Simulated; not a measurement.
# N2Sn2P2, a composed functional: a self-consistent calculation at fixed positions

Program: an electronic-structure code (development build), plane waves with its own PAW datasets. The cell is a known structure type with other elements put in, then strained and with its atoms displaced. It was generated, and needn't be a real material.

## Input

Lengths are in Å, energies in eV and positions fractional. Keys for the starting density, mixing and convergence are left out.

```yaml
crystal:
  lattice:
    - [3.744801, -0.119264, -0.116667]
    - [-0.119264, 3.674393, -0.017514]
    - [-0.239308, -0.035925, 7.631152]
  atoms:
    - { symbol: "N", position: [0.27033, 0.217356, 0.693767] }
    - { symbol: "N", position: [0.724949, 0.755138, 0.321323] }
    - { symbol: Sn, position: [0.286277, 0.223976, 0.052927] }
    - { symbol: Sn, position: [0.808912, 0.738191, 0.957066] }
    - { symbol: P, position: [0.244399, 0.233468, 0.364745] }
    - { symbol: P, position: [0.768392, 0.744232, 0.654086] }
kpoints:
  mp_grid: { grid: [5, 5, 3], shift: [0.5, 0.5, 0.0] }
magnetization:
  spin_polarized: false
scf:
  occupations: { method: gaussian, width: 0.0483 }
  lower_state_search: "off"
hamiltonian:
  pseudopotentials: { kind: paw }
  xc: { exchange: { rpbe: 0.4, pbe: 0.6 }, correlation: pbe }
basis:
  ecutwfc: 420
```

## Result

- Free energy: -14327.4867 eV per cell, -2387.9145 eV per atom (its zero depends on the PAW datasets)
- Energy extrapolated to zero smearing: -14327.4834 eV per cell
- Valence electrons: 48
- k-points at the start of the run: 38
- Spin: not polarised

Electrons near each atom are the smooth valence density's integral over a sphere (radii in Å: N 1.02, Sn 1.40, P 1.39). The spheres may overlap, only waves up to 11 Å⁻¹ are summed, and the values aren't ionic charges.

| Atom | Electrons |
|---|---|
| N 1 | 4.30 |
| N 2 | 4.29 |
| Sn 3 | 12.59 |
| Sn 4 | 12.65 |
| P 5 | 3.99 |
| P 6 | 4.08 |

Long-wave Fourier components of the smooth valence density, as its integral over the cell times exp(-iG·r), in electrons:

| h k l | d, Å | Re | Im |
|---|---|---|---|
| 0 0 1 | 7.620 | 15.2 | -0.27 |
| 0 0 2 | 3.810 | 9.31 | -0.36 |
| 1 0 0 | 3.733 | 0.59 | -0.42 |
| 0 1 0 | 3.668 | 1.89 | 0.20 |
| 1 0 -1 | 3.439 | 3.33 | -2.07 |
| 0 1 -1 | 3.322 | 2.23 | 0.38 |
| 0 1 1 | 3.289 | -1.51 | -0.19 |
| 1 0 1 | 3.272 | -0.21 | 1.38 |
| 1 0 -2 | 2.755 | 11.5 | -1.86 |
| 1 -1 0 | 2.706 | 21.7 | -6.69 |
| 0 1 -2 | 2.659 | 10.0 | 1.82 |
| 0 1 2 | 2.626 | -10.0 | -0.49 |
| 1 0 2 | 2.586 | -8.15 | 2.48 |
| 1 -1 -1 | 2.579 | 7.54 | -4.89 |

This state isn't known to be the ground state.
